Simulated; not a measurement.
# Li4Cl4O4H4, LDA: a self-consistent calculation at fixed positions

Program: an electronic-structure code (development build), plane waves with its own PAW datasets. The cell is a slab in vacuum. It was generated, and needn't be a real material.

## Input

Lengths are in Å, energies in eV and positions fractional. Keys for the starting density, mixing and convergence are left out.

```yaml
crystal:
  lattice:
    - [3.479146, 0.0, 0.0]
    - [0.186332, 9.810865, 0.0]
    - [0.0, 0.0, 21.99642339]
  atoms:
    - { symbol: Li, position: [0.740861, 0.996624, 0.47498844] }
    - { symbol: Li, position: [0.235419, 0.996251, 0.61357354] }
    - { symbol: Li, position: [0.74996, 0.504966, 0.38642646] }
    - { symbol: Li, position: [0.240289, 0.49776, 0.52161334] }
    - { symbol: Cl, position: [0.749647, 0.335846, 0.47554019] }
    - { symbol: Cl, position: [0.23161, 0.335715, 0.61246922] }
    - { symbol: Cl, position: [0.750457, 0.838772, 0.38690688] }
    - { symbol: Cl, position: [0.238567, 0.833893, 0.52103454] }
    - { symbol: O, position: [0.249227, 0.103096, 0.43078779] }
    - { symbol: O, position: [0.738247, 0.097092, 0.56803738] }
    - { symbol: O, position: [0.238522, 0.598166, 0.43142153] }
    - { symbol: O, position: [0.733235, 0.596627, 0.56632393] }
    - { symbol: H, position: [0.250093, 0.999164, 0.43181915] }
    - { symbol: H, position: [0.731523, 0.993465, 0.56711589] }
    - { symbol: H, position: [0.251528, 0.499951, 0.43179455] }
    - { symbol: H, position: [0.740184, 0.4952, 0.56667563] }
kpoints:
  mp_grid: { grid: [5, 2, 1], shift: [0.5, 0.0, 0.0] }
magnetization:
  spin_polarized: false
scf:
  occupations: { method: fermi_dirac }
  lower_state_search: "off"
hamiltonian:
  pseudopotentials: { kind: paw }
  xc: lda
efield:
  axis: 3
  dipole_correction: true
  amplitude: 0.127
basis:
  ecutwfc: 420
```

## Result

- Free energy: -7264.7805 eV per cell, -454.0488 eV per atom (its zero depends on the PAW datasets)
- Energy extrapolated to zero smearing: -7264.4822 eV per cell
- Valence electrons: 68
- k-points at the start of the run: 6
- Spin: not polarised

Electrons near each atom are the smooth valence density's integral over a sphere (radii in Å: Li 1.40, Cl 1.28, O 0.95, H 0.66). The spheres may overlap, only waves up to 11 Å⁻¹ are summed, and the values aren't ionic charges.

| Atom | Electrons |
|---|---|
| Li 1 | 2.87 |
| Li 2 | 2.53 |
| Li 3 | 2.58 |
| Li 4 | 2.89 |
| Cl 5 | 6.03 |
| Cl 6 | 5.92 |
| Cl 7 | 5.94 |
| Cl 8 | 6.03 |
| O 9 | 5.53 |
| O 10 | 5.60 |
| O 11 | 5.67 |
| O 12 | 5.56 |
| H 13 | 0.94 |
| H 14 | 0.96 |
| H 15 | 1.10 |
| H 16 | 1.00 |

Long-wave Fourier components of the smooth valence density, as the integral over the cell of the density times exp(-iG·r), in electrons:

| h k l | d, Å | Re | Im |
|---|---|---|---|
| 0 0 1 | 21.996 | -59.9 | -0.40 |
| 0 0 2 | 10.998 | 39.2 | 0.63 |
| 0 1 0 | 9.811 | -0.09 | 0.00 |
| 0 1 1 | 8.960 | 5.87 | -1.04 |
| 0 1 -1 | 8.960 | -5.59 | 1.00 |
| 0 0 3 | 7.332 | -14.5 | -0.62 |
| 0 1 2 | 7.321 | -7.85 | 1.26 |
| 0 1 -2 | 7.321 | 7.32 | -1.10 |
| 0 1 3 | 5.873 | 4.60 | -0.59 |
| 0 1 -3 | 5.873 | -3.88 | 0.19 |
| 0 0 4 | 5.499 | -5.25 | 0.42 |
| 0 2 0 | 4.905 | 8.64 | -1.70 |
| 0 1 4 | 4.797 | 2.00 | -0.27 |
| 0 1 -4 | 4.797 | -2.73 | 1.01 |

This state isn't known to be the ground state.
